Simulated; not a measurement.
# GaFe3N, PBE: a self-consistent calculation at fixed positions

Program: an electronic-structure code (development build), plane waves with its own PAW datasets. The cell is a known structure type with other elements put in, then strained and with its atoms displaced. It was generated, and needn't be a real material.

## Input

Lengths are in Å, energies in eV and positions fractional. Keys for the starting density, mixing and convergence are left out.

```yaml
crystal:
  lattice:
    - [3.805077, -0.015524, 0.010973]
    - [-0.015524, 3.790778, -0.007546]
    - [0.010973, -0.007546, 3.780373]
  atoms:
    - { symbol: Ga, position: [0.051107, 0.998025, 0.989895] }
    - { symbol: Fe, position: [0.979595, 0.53341, 0.484524] }
    - { symbol: Fe, position: [0.458114, 0.993696, 0.523768] }
    - { symbol: Fe, position: [0.481417, 0.52105, 0.938203] }
    - { symbol: "N", position: [0.459243, 0.50813, 0.47584] }
kpoints:
  mp_grid: { grid: [5, 5, 5], shift: [0.0, 0.5, 0.5] }
magnetization:
  spin_polarized: false
scf:
  occupations: { method: fermi_dirac }
  lower_state_search: "off"
hamiltonian:
  pseudopotentials: { kind: paw }
  xc: pbe
basis:
  ecutwfc: 420
```

## Result

- Free energy: -17608.4147 eV per cell, -3521.6829 eV per atom (its zero depends on the PAW datasets)
- Energy extrapolated to zero smearing: -17608.3094 eV per cell
- Valence electrons: 66
- k-points at the start of the run: 63
- Spin: not polarised

Electrons near each atom are the smooth valence density's integral over a sphere (radii in Å: Ga 1.40, Fe 1.40, N 1.02). The spheres may overlap, only waves up to 11 Å⁻¹ are summed, and the values aren't ionic charges.

| Atom | Electrons |
|---|---|
| Ga 1 | 12.32 |
| Fe 2 | 16.41 |
| Fe 3 | 16.50 |
| Fe 4 | 16.59 |
| N 5 | 5.30 |

Long-wave Fourier components of the smooth valence density, as its integral over the cell times exp(-iG·r), in electrons:

| h k l | d, Å | Re | Im |
|---|---|---|---|
| 1 0 0 | 3.805 | -6.43 | -7.43 |
| 0 1 0 | 3.791 | -6.05 | 5.24 |
| 0 0 1 | 3.780 | -7.18 | 5.66 |
| 1 -1 0 | 2.696 | 0.68 | -5.21 |
| 1 0 1 | 2.689 | 1.78 | -7.40 |
| 0 1 -1 | 2.682 | 1.80 | -0.96 |
| 1 1 0 | 2.675 | 0.81 | -4.47 |
| 1 0 -1 | 2.674 | -0.40 | 3.99 |
| 0 1 1 | 2.671 | 1.05 | -1.81 |
| 1 -1 1 | 2.202 | 29.8 | 6.96 |
| 1 -1 -1 | 2.188 | 30.8 | 0.97 |
| 1 1 1 | 2.185 | 31.5 | 2.24 |
| 1 1 -1 | 2.182 | 29.9 | -4.04 |
| 2 0 0 | 1.903 | 29.3 | 4.80 |

This state isn't known to be the ground state.
